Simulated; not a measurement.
# F2Ba2O2Au, PBE: a self-consistent calculation at fixed positions

Program: an electronic-structure code (development build), plane waves with its own PAW datasets. The cell is a known structure type with other elements put in, then strained and with its atoms displaced. It was generated, and needn't be a real material.

## Input

Lengths are in Å, energies in eV and positions fractional. Keys for the starting density, mixing and convergence are left out.

```yaml
crystal:
  lattice:
    - [0.00222, 4.231478, 0.101464]
    - [4.043812, 0.00222, 0.063102]
    - [1.915967, 1.94472, -6.959239]
  atoms:
    - { symbol: F, position: [0.764203, 0.225536, 0.50071] }
    - { symbol: F, position: [0.201341, 0.742574, 0.497933] }
    - { symbol: Ba, position: [0.409292, 0.352034, 0.249191] }
    - { symbol: Ba, position: [0.638477, 0.650907, 0.711294] }
    - { symbol: O, position: [0.50845, 0.975804, 0.984302] }
    - { symbol: O, position: [0.970838, 0.487936, 0.982772] }
    - { symbol: Au, position: [0.005537, 0.999245, 0.011808] }
kpoints:
  mp_grid: { grid: [5, 5, 3], shift: [0.0, 0.0, 0.5] }
magnetization:
  spin_polarized: false
scf:
  occupations: { method: fermi_dirac }
  lower_state_search: "off"
hamiltonian:
  pseudopotentials: { kind: paw }
  xc: pbe
basis:
  ecutwfc: 420
```

## Result

- Free energy: -27805.8142 eV per cell, -3972.2592 eV per atom (its zero depends on the PAW datasets)
- Energy extrapolated to zero smearing: -27805.8005 eV per cell
- Valence electrons: 65
- k-points at the start of the run: 38
- Spin: not polarised

Electrons near each atom are the smooth valence density's integral over a sphere (radii in Å: F 0.96, Ba 1.40, O 0.95, Au 1.40). The spheres may overlap, only waves up to 11 Å⁻¹ are summed, and the values aren't ionic charges.

| Atom | Electrons |
|---|---|
| F 1 | 6.72 |
| F 2 | 6.71 |
| Ba 3 | 7.41 |
| Ba 4 | 7.45 |
| O 5 | 5.64 |
| O 6 | 5.69 |
| Au 7 | 18.14 |

Long-wave Fourier components of the smooth valence density, as its integral over the cell times exp(-iG·r), in electrons:

| h k l | d, Å | Re | Im |
|---|---|---|---|
| 0 0 1 | 7.033 | 13.2 | -0.36 |
| 1 0 0 | 4.104 | 8.63 | 2.24 |
| 1 0 1 | 3.996 | 5.31 | -0.46 |
| 0 1 0 | 3.917 | 8.53 | 0.63 |
| 0 1 1 | 3.854 | 5.88 | -1.58 |
| 0 0 2 | 3.516 | 26.1 | -2.00 |
| 1 0 -1 | 3.218 | 15.8 | -0.16 |
| 0 1 -1 | 3.109 | 17.7 | 0.50 |
| 1 0 2 | 3.067 | 20.1 | -0.17 |
| 0 1 2 | 3.016 | 17.1 | -0.17 |
| 1 -1 0 | 2.922 | -1.56 | -1.03 |
| 1 1 1 | 2.922 | -1.11 | -6.17 |
| 1 1 0 | 2.753 | 12.2 | 0.42 |
| 1 -1 -1 | 2.709 | 13.1 | 1.53 |

This state isn't known to be the ground state.
